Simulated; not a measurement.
# Zr4S4, a composed functional: a self-consistent calculation at fixed positions

Program: an electronic-structure code (development build), plane waves with its own PAW datasets. The cell is a slab in vacuum. It was generated, and needn't be a real material.

## Input

Lengths are in Å, energies in eV and positions fractional. Keys for the starting density, mixing and convergence are left out.

```yaml
crystal:
  lattice:
    - [3.7603, 0.0, 0.0]
    - [1.665198, 3.37361, 0.0]
    - [0.0, 0.0, 28.34543657]
  atoms:
    - { symbol: Zr, position: [0.295004, 0.257415, 0.36029184] }
    - { symbol: Zr, position: [0.696687, 0.52617, 0.47661902] }
    - { symbol: Zr, position: [0.051337, 0.856247, 0.58443335] }
    - { symbol: Zr, position: [0.462034, 0.136334, 0.7001281] }
    - { symbol: S, position: [0.544276, 0.636839, 0.2998719] }
    - { symbol: S, position: [0.015641, 0.842119, 0.42162937] }
    - { symbol: S, position: [0.451758, 0.152985, 0.52811238] }
    - { symbol: S, position: [0.764062, 0.450276, 0.64316245] }
kpoints:
  mp_grid: { grid: [5, 5, 1], shift: [0.0, 0.0, 0.0] }
magnetization:
  spin_polarized: false
scf:
  occupations: { method: fermi_dirac }
  lower_state_search: "off"
hamiltonian:
  pseudopotentials: { kind: paw }
  xc: { exchange: b88, correlation: pbe }
efield:
  axis: 3
  dipole_correction: true
basis:
  ecutwfc: 420
```

## Result

- Free energy: -20421.9665 eV per cell, -2552.7458 eV per atom (its zero depends on the PAW datasets)
- Energy extrapolated to zero smearing: -20421.8407 eV per cell
- Valence electrons: 72
- k-points at the start of the run: 13
- Spin: not polarised

Electrons near each atom are the smooth valence density's integral over a sphere (radii in Å: Zr 1.40, S 1.32). The spheres may overlap, only waves up to 11 Å⁻¹ are summed, and the values aren't ionic charges.

| Atom | Electrons |
|---|---|
| Zr 1 | 9.80 |
| Zr 2 | 10.07 |
| Zr 3 | 9.95 |
| Zr 4 | 9.79 |
| S 5 | 5.17 |
| S 6 | 5.48 |
| S 7 | 5.59 |
| S 8 | 5.46 |

Long-wave Fourier components of the smooth valence density, as its integral over the cell times exp(-iG·r), in electrons:

| h k l | d, Å | Re | Im |
|---|---|---|---|
| 0 0 1 | 28.345 | -49.8 | 3.66 |
| 0 0 2 | 14.173 | 7.78 | -1.61 |
| 0 0 3 | 9.448 | 12.9 | -2.53 |
| 0 0 4 | 7.086 | -4.21 | 1.77 |
| 0 0 5 | 5.669 | -8.34 | 3.05 |
| 0 0 6 | 4.724 | 6.04 | -4.03 |
| 0 0 7 | 4.049 | 2.92 | -2.68 |
| 0 0 8 | 3.543 | -3.60 | 11.3 |
| 0 1 0 | 3.374 | -0.04 | -3.67 |
| 1 0 0 | 3.372 | -6.61 | -0.91 |
| 0 1 1 | 3.350 | 2.80 | 6.66 |
| 0 1 -1 | 3.350 | -0.75 | -6.23 |
| 1 0 1 | 3.348 | -2.19 | -0.86 |
| 1 0 -1 | 3.348 | 3.88 | -0.99 |

This state isn't known to be the ground state.
